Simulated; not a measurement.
# Se4Cm2, a composed functional: a self-consistent calculation at fixed positions

Program: an electronic-structure code (development build), plane waves with its own PAW datasets. The cell is a known structure type with other elements put in, then strained and with its atoms displaced. It was generated, and needn't be a real material.

## Input

Lengths are in Å, energies in eV and positions fractional. Keys for the starting density, mixing and convergence are left out.

```yaml
crystal:
  lattice:
    - [4.165626, -0.032963, 0.063475]
    - [-0.032963, 4.081349, 0.014291]
    - [0.129505, 0.029156, 8.790671]
  atoms:
    - { symbol: Se, position: [0.005942, 0.001655, 0.00455] }
    - { symbol: Se, position: [0.511558, 0.484668, 0.003102] }
    - { symbol: Se, position: [0.487892, 0.988453, 0.614142] }
    - { symbol: Se, position: [0.997311, 0.503411, 0.370625] }
    - { symbol: Cm, position: [0.507464, 0.017212, 0.271942] }
    - { symbol: Cm, position: [0.013922, 0.505062, 0.724275] }
kpoints:
  mp_grid: { grid: [4, 5, 2], shift: [0.0, 0.5, 0.0] }
magnetization:
  spin_polarized: false
scf:
  occupations: { method: methfessel_paxton, width: 0.1043 }
  lower_state_search: "off"
hamiltonian:
  pseudopotentials: { kind: paw }
  xc: { exchange: { rpw86: 0.41, b88: 0.59 }, correlation: lda }
basis:
  ecutwfc: 420
```

## Result

- Free energy: -54881.5628 eV per cell, -9146.9271 eV per atom (its zero depends on the PAW datasets)
- Energy extrapolated to zero smearing: -54881.5641 eV per cell
- Valence electrons: 100
- k-points at the start of the run: 22
- Spin: not polarised

Electrons near each atom are the smooth valence density's integral over a sphere (radii in Å: Se 1.40, Cm 1.40). The spheres may overlap, only waves up to 11 Å⁻¹ are summed, and the values aren't ionic charges.

| Atom | Electrons |
|---|---|
| Se 1 | 14.94 |
| Se 2 | 14.94 |
| Se 3 | 15.11 |
| Se 4 | 15.12 |
| Cm 5 | 15.43 |
| Cm 6 | 15.42 |

Long-wave Fourier components of the smooth valence density, as its integral over the cell times exp(-iG·r), in electrons:

| h k l | d, Å | Re | Im |
|---|---|---|---|
| 0 0 1 | 8.787 | 3.50 | -1.85 |
| 0 0 2 | 4.394 | 2.56 | -1.77 |
| 1 0 0 | 4.164 | 0.01 | -0.83 |
| 0 1 0 | 4.081 | -0.03 | -1.11 |
| 1 0 1 | 3.807 | 2.91 | 6.99 |
| 1 0 -1 | 3.720 | -1.79 | -4.58 |
| 0 1 1 | 3.711 | -2.47 | -7.90 |
| 0 1 -1 | 3.691 | 1.55 | 3.75 |
| 1 0 2 | 3.069 | -3.38 | 16.8 |
| 0 1 2 | 3.001 | 2.93 | -16.7 |
| 0 1 -2 | 2.979 | 1.16 | 16.0 |
| 1 0 -2 | 2.978 | -0.51 | -15.3 |
| 1 -1 0 | 2.938 | -19.1 | -2.58 |
| 0 0 3 | 2.929 | 43.5 | 0.81 |

This state isn't known to be the ground state.
